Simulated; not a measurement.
# Si8Ce4, PBE: a self-consistent calculation at fixed positions

Program: an electronic-structure code (development build), plane waves with its own PAW datasets. The cell is strained, with displaced atoms. It was generated, and needn't be a real material.

## Input

Lengths are in Å, energies in eV and positions fractional. Keys for the starting density, mixing and convergence are left out.

```yaml
crystal:
  lattice:
    - [-2.069394, 2.033395, 6.84414]
    - [4.135546, 0.012741, -0.004799]
    - [0.025482, 8.170322, -0.003381]
  atoms:
    - { symbol: Si, position: [0.816085, 0.388818, 0.289803] }
    - { symbol: Si, position: [0.832377, 0.378224, 0.788339] }
    - { symbol: Si, position: [0.312493, 0.669794, 0.931881] }
    - { symbol: Si, position: [0.335231, 0.667516, 0.423692] }
    - { symbol: Si, position: [0.652383, 0.84677, 0.834957] }
    - { symbol: Si, position: [0.68977, 0.825994, 0.324812] }
    - { symbol: Si, position: [0.166572, 0.592591, 0.214557] }
    - { symbol: Si, position: [0.150863, 0.557157, 0.71472] }
    - { symbol: Ce, position: [0.998352, 0.015206, 0.990745] }
    - { symbol: Ce, position: [0.005827, 0.059568, 0.495528] }
    - { symbol: Ce, position: [0.477605, 0.237646, 0.627469] }
    - { symbol: Ce, position: [0.499374, 0.241455, 0.121981] }
kpoints:
  mp_grid: { grid: [3, 5, 3], shift: [0.0, 0.0, 0.0] }
magnetization:
  spin_polarized: false
scf:
  occupations: { method: fermi_dirac }
  lower_state_search: "off"
hamiltonian:
  pseudopotentials: { kind: paw }
  xc: pbe
basis:
  ecutwfc: 420
```

## Result

- Free energy: -31395.7885 eV per cell, -2616.3157 eV per atom (its zero depends on the PAW datasets)
- Energy extrapolated to zero smearing: -31395.4742 eV per cell
- Valence electrons: 80
- k-points at the start of the run: 23
- Spin: not polarised

Electrons near each atom are the smooth valence density's integral over a sphere (radii in Å: Si 1.40, Ce 1.40). The spheres may overlap, only waves up to 11 Å⁻¹ are summed, and the values aren't ionic charges.

| Atom | Electrons |
|---|---|
| Si 1 | 3.76 |
| Si 2 | 3.79 |
| Si 3 | 3.74 |
| Si 4 | 3.65 |
| Si 5 | 3.65 |
| Si 6 | 3.74 |
| Si 7 | 3.70 |
| Si 8 | 3.82 |
| Ce 9 | 9.46 |
| Ce 10 | 9.46 |
| Ce 11 | 9.41 |
| Ce 12 | 9.43 |

Long-wave Fourier components of the smooth valence density, as its integral over the cell times exp(-iG·r), in electrons:

| h k l | d, Å | Re | Im |
|---|---|---|---|
| 0 0 1 | 7.831 | 0.47 | 0.31 |
| 1 0 0 | 6.843 | 0.57 | -1.46 |
| 1 0 1 | 6.084 | 0.85 | 1.36 |
| 1 0 -1 | 4.549 | -1.29 | 0.51 |
| 1 -1 0 | 3.961 | 5.81 | -3.27 |
| 0 1 0 | 3.956 | 7.59 | -10.7 |
| 0 0 2 | 3.915 | 6.72 | -5.69 |
| 1 0 2 | 3.913 | 5.56 | 7.17 |
| 0 1 1 | 3.664 | 1.31 | 2.08 |
| 1 -1 1 | 3.648 | -1.10 | -1.30 |
| 2 0 1 | 3.526 | -0.48 | 0.21 |
| 1 -1 -1 | 3.431 | -0.24 | -1.37 |
| 2 0 0 | 3.421 | 15.7 | 0.91 |
| 0 1 -1 | 3.411 | -0.20 | 1.16 |

This state isn't known to be the ground state.
